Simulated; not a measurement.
# Li, a composed functional: a self-consistent calculation at fixed positions

Program: an electronic-structure code (development build), plane waves with its own PAW datasets. The system is an isolated atom, molecule or cluster in a periodic box.

## Input

Lengths are in Å, energies in eV and positions fractional. Keys for the starting density, mixing and convergence are left out.

```yaml
crystal:
  lattice:
    - [9.144817, 0.0, 0.0]
    - [0.0, 9.5156, 0.0]
    - [0.0, 0.0, 8.317781]
  atoms:
    - { symbol: Li, position: [0.809286, 0.742143, 0.135713] }
kpoints:
  mp_grid: { grid: [1, 1, 1], shift: [0.0, 0.0, 0.0] }
magnetization:
  spin_polarized: false
scf:
  occupations: { method: fermi_dirac }
  lower_state_search: "off"
hamiltonian:
  pseudopotentials: { kind: paw }
  xc:
    exchange: { pbe: { weight: 1.0, kappa: 0.529, mu: 0.2248 } }
    correlation: { pbe: { weight: 1.0, beta: 0.0545 } }
basis:
  ecutwfc: 420
```

## Result

- Free energy: -202.5697 eV per cell, -202.5697 eV per atom (its zero depends on the PAW datasets)
- Energy extrapolated to zero smearing: -202.5004 eV per cell
- Valence electrons: 3
- k-points at the start of the run: 1
- Spin: not polarised

Electrons near each atom are the smooth valence density's integral over a sphere (radii in Å: Li 1.40). The spheres may overlap, only waves up to 11 Å⁻¹ are summed, and the values aren't ionic charges.

| Atom | Electrons |
|---|---|
| Li 1 | 2.19 |

Long-wave Fourier components of the smooth valence density, as its integral over the cell times exp(-iG·r), in electrons:

| h k l | d, Å | Re | Im |
|---|---|---|---|
| 0 1 0 | 9.516 | -0.13 | 2.65 |
| 1 0 0 | 9.145 | 0.95 | 2.44 |
| 0 0 1 | 8.318 | 1.67 | -1.92 |
| 1 1 0 | 6.593 | -2.27 | 0.76 |
| 1 -1 0 | 6.593 | 2.19 | -0.98 |
| 0 1 1 | 6.263 | 1.69 | 1.63 |
| 0 1 -1 | 6.263 | -1.84 | 1.45 |
| 1 0 1 | 6.153 | 2.19 | 0.79 |
| 1 0 -1 | 6.153 | -1.08 | 2.07 |
| 1 1 1 | 5.167 | -0.84 | 2.02 |
| 1 1 -1 | 5.167 | -1.89 | -1.11 |
| 1 -1 1 | 5.167 | 0.64 | -2.09 |
| 1 -1 -1 | 5.167 | 1.99 | 0.91 |
| 0 2 0 | 4.758 | -2.13 | -0.21 |

This state isn't known to be the ground state.
